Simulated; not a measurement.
# Si4Sb4O2, a composed functional: a self-consistent calculation at fixed positions

Program: an electronic-structure code (development build), plane waves with its own PAW datasets. The cell is a known structure type with other elements put in, then strained and with its atoms displaced. It was generated, and needn't be a real material.

## Input

Lengths are in Å, energies in eV and positions fractional. Keys for the starting density, mixing and convergence are left out.

```yaml
crystal:
  lattice:
    - [5.422701, 3.318625, -0.031181]
    - [5.368369, -3.230838, -0.016992]
    - [0.026339, 0.012535, -5.797075]
  atoms:
    - { symbol: Si, position: [0.329577, 0.063976, 0.720527] }
    - { symbol: Si, position: [0.632413, 0.99297, 0.203092] }
    - { symbol: Si, position: [0.996403, 0.663248, 0.744684] }
    - { symbol: Si, position: [0.037136, 0.335404, 0.230998] }
    - { symbol: Sb, position: [0.32283, 0.107261, 0.37501] }
    - { symbol: Sb, position: [0.65772, 0.8886, 0.857343] }
    - { symbol: Sb, position: [0.886931, 0.682218, 0.375937] }
    - { symbol: Sb, position: [0.132676, 0.339113, 0.892372] }
    - { symbol: O, position: [0.213734, 0.810085, 0.797506] }
    - { symbol: O, position: [0.787756, 0.18337, 0.232843] }
kpoints:
  mp_grid: { grid: [3, 3, 3], shift: [0.0, 0.5, 0.5] }
magnetization:
  spin_polarized: false
scf:
  occupations: { method: methfessel_paxton, width: 0.0269 }
  lower_state_search: "off"
hamiltonian:
  pseudopotentials: { kind: paw }
  xc: { exchange: r2scan, correlation: pbesol }
basis:
  ecutwfc: 500
```

## Result

- Free energy: -29705.2441 eV per cell, -2970.5244 eV per atom (its zero depends on the PAW datasets)
- Energy extrapolated to zero smearing: -29705.2441 eV per cell
- Valence electrons: 88
- k-points at the start of the run: 14
- Spin: not polarised

Electrons near each atom are the smooth valence density's integral over a sphere (radii in Å: Si 1.40, Sb 1.40, O 0.95). The spheres may overlap, only waves up to 11 Å⁻¹ are summed, and the values aren't ionic charges.

| Atom | Electrons |
|---|---|
| Si 1 | 5.70 |
| Si 2 | 5.19 |
| Si 3 | 4.92 |
| Si 4 | 5.24 |
| Sb 5 | 14.61 |
| Sb 6 | 14.36 |
| Sb 7 | 14.07 |
| Sb 8 | 14.63 |
| O 9 | 5.58 |
| O 10 | 5.62 |

Long-wave Fourier components of the smooth valence density, as its integral over the cell times exp(-iG·r), in electrons:

| h k l | d, Å | Re | Im |
|---|---|---|---|
| 0 0 1 | 5.797 | 2.67 | -0.19 |
| 1 0 0 | 5.639 | 10.3 | -2.83 |
| 0 1 0 | 5.558 | 14.3 | 0.18 |
| 1 1 0 | 5.395 | -42.6 | 2.04 |
| 1 0 1 | 4.059 | 8.34 | -1.25 |
| 1 0 -1 | 4.026 | -8.42 | 3.21 |
| 0 1 1 | 4.014 | -10.4 | -4.51 |
| 0 1 -1 | 4.010 | 8.13 | -3.88 |
| 1 1 1 | 3.967 | 0.93 | -0.29 |
| 1 1 -1 | 3.932 | 1.05 | 1.78 |
| 1 -1 0 | 3.274 | -1.21 | 0.20 |
| 2 1 0 | 3.175 | -15.1 | 4.06 |
| 1 2 0 | 3.131 | -12.1 | -1.34 |
| 0 0 2 | 2.898 | -11.6 | 34.8 |

This state isn't known to be the ground state.
